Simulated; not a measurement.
# Ag3BO3, r2SCAN: a self-consistent calculation at fixed positions

Program: an electronic-structure code (development build), plane waves with its own PAW datasets. The cell is strained, with displaced atoms. It was generated, and needn't be a real material.

## Input

Lengths are in Å, energies in eV and positions fractional. Keys for the starting density, mixing and convergence are left out.

```yaml
crystal:
  lattice:
    - [5.06822, 2.786354, 1.188416]
    - [-5.046064, 2.791379, 1.078661]
    - [0.01543, -5.589467, 1.163215]
  atoms:
    - { symbol: Ag, position: [0.533995, 0.50865, 0.032004] }
    - { symbol: Ag, position: [0.04992, 0.539246, 0.544367] }
    - { symbol: Ag, position: [0.540682, 0.022845, 0.508767] }
    - { symbol: B, position: [0.949296, 0.962056, 0.964407] }
    - { symbol: O, position: [0.835411, 0.108787, 0.971232] }
    - { symbol: O, position: [0.024385, 0.916922, 0.185568] }
    - { symbol: O, position: [0.11535, 0.985719, 0.854084] }
kpoints:
  mp_grid: { grid: [6, 6, 6], shift: [0.0, 0.5, 0.5] }
magnetization:
  spin_polarized: false
scf:
  occupations: { method: gaussian, width: 0.0155 }
  lower_state_search: "off"
hamiltonian:
  pseudopotentials: { kind: paw }
  xc: r2scan
basis:
  ecutwfc: 500
```

## Result

- Free energy: -24672.7036 eV per cell, -3524.6719 eV per atom (its zero depends on the PAW datasets)
- Energy extrapolated to zero smearing: -24672.7036 eV per cell
- Valence electrons: 78
- k-points at the start of the run: 108
- Spin: not polarised

Electrons near each atom are the smooth valence density's integral over a sphere (radii in Å: Ag 1.40, B 1.15, O 0.95). The spheres may overlap, only waves up to 11 Å⁻¹ are summed, and the values aren't ionic charges.

| Atom | Electrons |
|---|---|
| Ag 1 | 18.05 |
| Ag 2 | 17.96 |
| Ag 3 | 17.95 |
| B 4 | 5.84 |
| O 5 | 5.91 |
| O 6 | 5.88 |
| O 7 | 5.88 |

Long-wave Fourier components of the smooth valence density, as its integral over the cell times exp(-iG·r), in electrons:

| h k l | d, Å | Re | Im |
|---|---|---|---|
| 1 -1 0 | 5.056 | -6.93 | -1.48 |
| 0 1 -1 | 4.891 | -7.21 | -3.09 |
| 1 0 -1 | 4.887 | -8.26 | 1.02 |
| 1 0 0 | 3.205 | -1.32 | 2.70 |
| 0 0 1 | 3.182 | -2.36 | 2.22 |
| 0 1 0 | 3.165 | 0.72 | 2.12 |
| 1 -2 1 | 2.887 | -13.1 | 3.99 |
| 2 -1 -1 | 2.885 | -13.5 | 5.87 |
| 1 1 -2 | 2.793 | -13.6 | 4.27 |
| 1 -1 1 | 2.718 | 36.2 | -9.42 |
| 1 -1 -1 | 2.668 | 38.5 | 4.16 |
| 1 1 -1 | 2.645 | 38.5 | -6.82 |
| 2 -2 0 | 2.528 | 29.8 | -16.2 |
| 0 2 -2 | 2.446 | 27.5 | -6.63 |

This state isn't known to be the ground state.
